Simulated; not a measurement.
# Ba2PdO3, r2SCAN: a self-consistent calculation at fixed positions

Program: an electronic-structure code (development build), plane waves with its own PAW datasets. The cell matches entry 1000071 of the Crystallography Open Database, at 1.049 times its volume per atom.

## Input

Lengths are in Å, energies in eV and positions fractional. Keys for the starting density, mixing and convergence are left out.

```yaml
crystal:
  lattice:
    - [0.0, 0.0, 3.897434]
    - [0.0, -4.145125, 0.0]
    - [6.773927, 2.072563, -1.948717]
  atoms:
    - { symbol: Ba, position: [0.3539, 0.3539, 0.7078] }
    - { symbol: Ba, position: [0.6461, 0.6461, 0.2922] }
    - { symbol: Pd, position: [0.0, 0.0, 0.0] }
    - { symbol: O, position: [0.0, 0.5, 0.0] }
    - { symbol: O, position: [0.1519, 0.1519, 0.3038] }
    - { symbol: O, position: [0.8481, 0.8481, 0.6962] }
kpoints:
  mp_grid: { grid: [5, 5, 3], shift: [0.0, 0.5, 0.5] }
magnetization:
  spin_polarized: false
scf:
  occupations: { method: fermi_dirac }
  lower_state_search: "off"
hamiltonian:
  pseudopotentials: { kind: paw }
  xc: r2scan
basis:
  ecutwfc: 500
```

## Result

- Free energy: -20625.7367 eV per cell, -3437.6228 eV per atom (its zero depends on the PAW datasets)
- Energy extrapolated to zero smearing: -20625.7342 eV per cell
- Valence electrons: 56
- k-points at the start of the run: 38
- Spin: not polarised

Electrons near each atom are the smooth valence density's integral over a sphere (radii in Å: Ba 1.40, Pd 1.40, O 0.95). The spheres may overlap, only waves up to 11 Å⁻¹ are summed, and the values aren't ionic charges.

| Atom | Electrons |
|---|---|
| Ba 1 | 7.39 |
| Ba 2 | 7.39 |
| Pd 3 | 17.46 |
| O 4 | 5.67 |
| O 5 | 5.62 |
| O 6 | 5.62 |

Long-wave Fourier components of the smooth valence density, as its integral over the cell times exp(-iG·r), in electrons:

| h k l | d, Å | Re | Im |
|---|---|---|---|
| 0 0 1 | 6.774 | 14.2 | 0.00 |
| 0 1 0 | 3.964 | 8.33 | 0.00 |
| 0 1 -1 | 3.964 | 8.34 | 0.00 |
| 1 0 0 | 3.745 | 18.5 | 0.00 |
| 1 0 -1 | 3.745 | 18.5 | 0.00 |
| 0 0 2 | 3.387 | 2.46 | 0.00 |
| 0 1 1 | 3.054 | 4.85 | 0.00 |
| 0 1 -2 | 3.054 | 4.85 | 0.00 |
| 1 0 1 | 2.950 | 13.3 | 0.00 |
| 1 0 -2 | 2.950 | 13.3 | 0.00 |
| 1 1 -1 | 2.839 | 21.6 | 0.00 |
| 1 -1 0 | 2.839 | 21.6 | 0.00 |
| 1 1 0 | 2.619 | 2.00 | 0.00 |
| 1 1 -2 | 2.619 | 2.00 | 0.00 |

This state isn't known to be the ground state.
